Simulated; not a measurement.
# O4F4In4, PBE: a self-consistent calculation at fixed positions

Program: an electronic-structure code (development build), plane waves with its own PAW datasets. The cell is strained, with displaced atoms. It was generated, and needn't be a real material.

## Input

Lengths are in Å, energies in eV and positions fractional. Keys for the starting density, mixing and convergence are left out.

```yaml
crystal:
  lattice:
    - [-4.13123, -0.128255, 3.580151]
    - [4.101202, 0.180813, 3.544505]
    - [0.173364, 5.091786, 3.600357]
  atoms:
    - { symbol: O, position: [0.763919, 0.999022, 0.517006] }
    - { symbol: O, position: [0.051685, 0.286288, 0.92715] }
    - { symbol: O, position: [0.28822, 0.005313, 0.457224] }
    - { symbol: O, position: [0.983676, 0.68621, 0.045989] }
    - { symbol: F, position: [0.483132, 0.506018, 0.974171] }
    - { symbol: F, position: [0.018207, 0.476796, 0.529068] }
    - { symbol: F, position: [0.491896, 0.478622, 0.496088] }
    - { symbol: F, position: [0.512784, 0.987735, 0.010489] }
    - { symbol: In, position: [0.673079, 0.292135, 0.259327] }
    - { symbol: In, position: [0.10101, 0.935446, 0.234545] }
    - { symbol: In, position: [0.340789, 0.682133, 0.732296] }
    - { symbol: In, position: [0.926525, 0.085426, 0.728785] }
kpoints:
  mp_grid: { grid: [4, 4, 4], shift: [0.5, 0.0, 0.0] }
magnetization:
  spin_polarized: false
scf:
  occupations: { method: fermi_dirac }
  lower_state_search: "off"
hamiltonian:
  pseudopotentials: { kind: paw }
  xc: pbe
basis:
  ecutwfc: 420
```

## Result

- Free energy: -27894.5169 eV per cell, -2324.5431 eV per atom (its zero depends on the PAW datasets)
- Energy extrapolated to zero smearing: -27894.5169 eV per cell
- Valence electrons: 104
- k-points at the start of the run: 32
- Spin: not polarised

Electrons near each atom are the smooth valence density's integral over a sphere (radii in Å: O 0.95, F 0.96, In 1.40). The spheres may overlap, only waves up to 11 Å⁻¹ are summed, and the values aren't ionic charges.

| Atom | Electrons |
|---|---|
| O 1 | 5.80 |
| O 2 | 5.72 |
| O 3 | 5.79 |
| O 4 | 5.65 |
| F 5 | 6.79 |
| F 6 | 6.83 |
| F 7 | 6.72 |
| F 8 | 6.73 |
| In 9 | 11.81 |
| In 10 | 11.50 |
| In 11 | 12.02 |
| In 12 | 11.98 |

Long-wave Fourier components of the smooth valence density, as its integral over the cell times exp(-iG·r), in electrons:

| h k l | d, Å | Re | Im |
|---|---|---|---|
| 0 0 1 | 5.054 | -2.59 | 1.55 |
| 0 1 1 | 4.856 | -6.61 | -2.06 |
| 1 0 0 | 4.844 | 3.92 | -3.32 |
| 1 0 1 | 4.695 | 4.66 | 0.79 |
| 0 1 0 | 4.620 | 5.59 | -3.16 |
| 1 -1 0 | 4.107 | -3.48 | 4.54 |
| 1 1 1 | 3.562 | -2.54 | -0.19 |
| 1 -1 -1 | 3.311 | 31.3 | -4.49 |
| 1 -1 1 | 3.077 | -29.9 | 1.27 |
| 0 1 2 | 2.933 | -4.45 | -0.72 |
| 1 1 2 | 2.933 | -25.1 | 3.63 |
| 1 0 -1 | 2.909 | -5.93 | -2.49 |
| 1 1 0 | 2.891 | 23.3 | -0.24 |
| 1 0 2 | 2.813 | -7.32 | -5.31 |

This state isn't known to be the ground state.
